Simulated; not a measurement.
# VAs2Li, PBE with spin-orbit coupling: a self-consistent calculation at fixed positions

Program: an electronic-structure code (development build), plane waves with its own PAW datasets. The cell is a known structure type with other elements put in, at an estimated volume. It was generated, and needn't be a real material.

## Input

Lengths are in Å, energies in eV and positions fractional. Keys for the starting density, mixing and convergence are left out.

```yaml
crystal:
  lattice:
    - [3.389866, 0.0, 0.0]
    - [-1.694933, 2.935717, 0.0]
    - [-1.694933, 0.978572, 5.883513]
  atoms:
    - { symbol: V, position: [0.5, 0.5, 0.5] }
    - { symbol: As, position: [0.2418, 0.7582, 0.7254] }
    - { symbol: As, position: [0.7582, 0.2418, 0.2746] }
    - { symbol: Li, position: [0.0, 0.0, 0.0] }
kpoints:
  mp_grid: { grid: [6, 6, 3], shift: [0.0, 0.0, 0.0] }
magnetization:
  noncollinear: true
  spin_orbit: true
scf:
  occupations: { method: fermi_dirac }
hamiltonian:
  pseudopotentials: { kind: paw_fr }
  xc: pbe
basis:
  ecutwfc: 420
```

## Result

- Free energy: -12830.4497 eV per cell, -3207.6124 eV per atom (its zero depends on the PAW datasets)
- Energy extrapolated to zero smearing: -12830.4137 eV per cell
- Valence electrons: 46
- k-points at the start of the run: 34
- Spin: spinor wavefunctions, with every site's spin moment under 0.01 μB

Electrons near each atom are the smooth valence density's integral over a sphere (radii in Å: V 1.40, As 1.40, Li 1.40). The spheres may overlap, only waves up to 11 Å⁻¹ are summed, and the values aren't ionic charges.

| Atom | Electrons |
|---|---|
| V 1 | 12.82 |
| As 2 | 14.44 |
| As 3 | 14.44 |
| Li 4 | 3.07 |

Long-wave Fourier components of the smooth valence density, as its integral over the cell times exp(-iG·r), in electrons:

| h k l | d, Å | Re | Im |
|---|---|---|---|
| 0 0 1 | 5.883 | -12.9 | 0.00 |
| 0 0 2 | 2.942 | -8.92 | 0.00 |
| 0 1 0 | 2.896 | -5.33 | 0.00 |
| 1 0 0 | 2.896 | -5.33 | 0.00 |
| 1 -1 -1 | 2.896 | -5.33 | 0.00 |
| 0 1 1 | 2.786 | -9.40 | 0.00 |
| 1 0 -1 | 2.786 | -9.40 | 0.00 |
| 1 -1 0 | 2.786 | -9.40 | 0.00 |
| 0 1 -1 | 2.444 | 25.5 | 0.00 |
| 1 0 1 | 2.444 | 25.5 | 0.00 |
| 1 -1 -2 | 2.444 | 25.5 | 0.00 |
| 0 1 2 | 2.257 | -0.80 | 0.00 |
| 1 0 -2 | 2.257 | -0.80 | 0.00 |
| 1 -1 1 | 2.257 | -0.80 | 0.00 |

This state isn't known to be the ground state.
